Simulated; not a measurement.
# Rb2, a composed functional: a self-consistent calculation at fixed positions

Program: an electronic-structure code (development build), plane waves with its own PAW datasets. The cell is a known structure type with other elements put in, then strained and with its atoms displaced. It was generated, and needn't be a real material.

## Input

Lengths are in Å, energies in eV and positions fractional. Keys for the starting density, mixing and convergence are left out.

```yaml
crystal:
  lattice:
    - [6.250725, -0.088674, -0.048866]
    - [-3.202156, 5.35068, -0.15719]
    - [-0.079311, -0.340384, 10.254994]
  atoms:
    - { symbol: Rb, position: [0.349315, 0.694475, 0.262049] }
    - { symbol: Rb, position: [0.693118, 0.296105, 0.72581] }
kpoints:
  mp_grid: { grid: [4, 4, 2], shift: [0.0, 0.0, 0.5] }
magnetization:
  spin_polarized: false
scf:
  occupations: { method: fermi_dirac }
  lower_state_search: "off"
hamiltonian:
  pseudopotentials: { kind: paw }
  xc: { exchange: r2scan, correlation: pbesol }
basis:
  ecutwfc: 500
```

## Result

- Free energy: -6568.7541 eV per cell, -3284.3770 eV per atom (its zero depends on the PAW datasets)
- Energy extrapolated to zero smearing: -6568.7001 eV per cell
- Valence electrons: 18
- k-points at the start of the run: 16
- Spin: not polarised

Electrons near each atom are the smooth valence density's integral over a sphere (radii in Å: Rb 1.40). The spheres may overlap, only waves up to 11 Å⁻¹ are summed, and the values aren't ionic charges.

| Atom | Electrons |
|---|---|
| Rb 1 | 7.44 |
| Rb 2 | 7.44 |

Long-wave Fourier components of the smooth valence density, as its integral over the cell times exp(-iG·r), in electrons:

| h k l | d, Å | Re | Im |
|---|---|---|---|
| 0 0 1 | 10.236 | -1.88 | -0.07 |
| 1 -1 0 | 5.452 | -9.00 | 1.48 |
| 1 0 0 | 5.313 | -6.09 | 0.82 |
| 0 1 0 | 5.296 | -4.09 | -0.12 |
| 0 0 2 | 5.118 | -12.4 | -0.95 |
| 1 -1 1 | 4.853 | 9.86 | -1.24 |
| 0 1 -1 | 4.839 | -11.3 | 0.10 |
| 1 0 -1 | 4.812 | 11.3 | -1.96 |
| 1 -1 -1 | 4.773 | -7.75 | 1.58 |
| 1 0 1 | 4.625 | -9.93 | 0.95 |
| 0 1 1 | 4.579 | 11.8 | 0.80 |
| 0 1 -2 | 3.811 | 5.56 | -0.26 |
| 1 0 -2 | 3.779 | 2.73 | -0.58 |
| 1 -1 2 | 3.769 | 5.39 | -0.47 |

This state isn't known to be the ground state.
